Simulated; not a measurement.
# Na2O8V2Ca2, PBE: a self-consistent calculation at fixed positions

Program: an electronic-structure code (development build), plane waves with its own PAW datasets. The cell is disordered. It was generated, and needn't be a real material.

## Input

Lengths are in Å, energies in eV and positions fractional. Keys for the starting density, mixing and convergence are left out.

```yaml
crystal:
  lattice:
    - [6.172392, 0.881064, -0.137466]
    - [1.188229, 6.003311, 0.317956]
    - [-0.83797, 0.168898, 6.116844]
  atoms:
    - { symbol: Na, position: [0.507028, 0.636381, 0.0172] }
    - { symbol: Na, position: [0.033029, 0.451511, 0.981273] }
    - { symbol: O, position: [0.906705, 0.099534, 0.057885] }
    - { symbol: O, position: [0.203678, 0.167883, 0.309248] }
    - { symbol: O, position: [0.865372, 0.825927, 0.121517] }
    - { symbol: O, position: [0.005408, 0.023007, 0.358772] }
    - { symbol: O, position: [0.229946, 0.004803, 0.081833] }
    - { symbol: O, position: [0.816389, 0.600221, 0.327026] }
    - { symbol: O, position: [0.66956, 0.158423, 0.554774] }
    - { symbol: O, position: [0.831828, 0.317545, 0.245443] }
    - { symbol: V, position: [0.046203, 0.939879, 0.743927] }
    - { symbol: V, position: [0.539521, 0.149253, 0.153062] }
    - { symbol: Ca, position: [0.516043, 0.82612, 0.537268] }
    - { symbol: Ca, position: [0.223112, 0.481708, 0.538283] }
kpoints:
  mp_grid: { grid: [3, 3, 3], shift: [0.5, 0.5, 0.0] }
magnetization:
  spin_polarized: false
scf:
  occupations: { method: fermi_dirac }
  lower_state_search: "off"
hamiltonian:
  pseudopotentials: { kind: paw }
  xc: pbe
basis:
  ecutwfc: 420
```

## Result

- Free energy: -16948.6223 eV per cell, -1210.6159 eV per atom (its zero depends on the PAW datasets)
- Energy extrapolated to zero smearing: -16948.3561 eV per cell
- Valence electrons: 112
- k-points at the start of the run: 14
- Spin: not polarised

Electrons near each atom are the smooth valence density's integral over a sphere (radii in Å: Na 1.40, O 0.95, V 1.40, Ca 1.40). The spheres may overlap, only waves up to 11 Å⁻¹ are summed, and the values aren't ionic charges.

| Atom | Electrons |
|---|---|
| Na 1 | 8.41 |
| Na 2 | 8.36 |
| O 3 | 5.43 |
| O 4 | 5.48 |
| O 5 | 5.35 |
| O 6 | 5.37 |
| O 7 | 5.45 |
| O 8 | 5.43 |
| O 9 | 5.42 |
| O 10 | 5.38 |
| V 11 | 11.64 |
| V 12 | 11.61 |
| Ca 13 | 8.43 |
| Ca 14 | 8.40 |

Long-wave Fourier components of the smooth valence density, as its integral over the cell times exp(-iG·r), in electrons:

| h k l | d, Å | Re | Im |
|---|---|---|---|
| 0 0 1 | 6.068 | 6.83 | -20.7 |
| 1 0 0 | 5.793 | 11.3 | 2.03 |
| 0 1 0 | 5.752 | 16.9 | -5.47 |
| 1 1 0 | 5.030 | 3.92 | -2.55 |
| 1 0 -1 | 4.625 | -6.18 | -0.38 |
| 0 1 1 | 4.423 | -14.4 | -3.47 |
| 1 1 -1 | 3.993 | 7.69 | -15.4 |
| 0 1 -1 | 3.964 | 13.1 | 0.40 |
| 1 0 1 | 3.858 | 13.9 | 5.42 |
| 1 1 1 | 3.763 | -3.39 | 5.97 |
| 1 -1 0 | 3.524 | 3.65 | 3.06 |
| 1 -1 -1 | 3.311 | 9.51 | -5.50 |
| 2 1 0 | 3.037 | 3.16 | 3.12 |
| 0 0 2 | 3.034 | 10.5 | -16.7 |

This state isn't known to be the ground state.
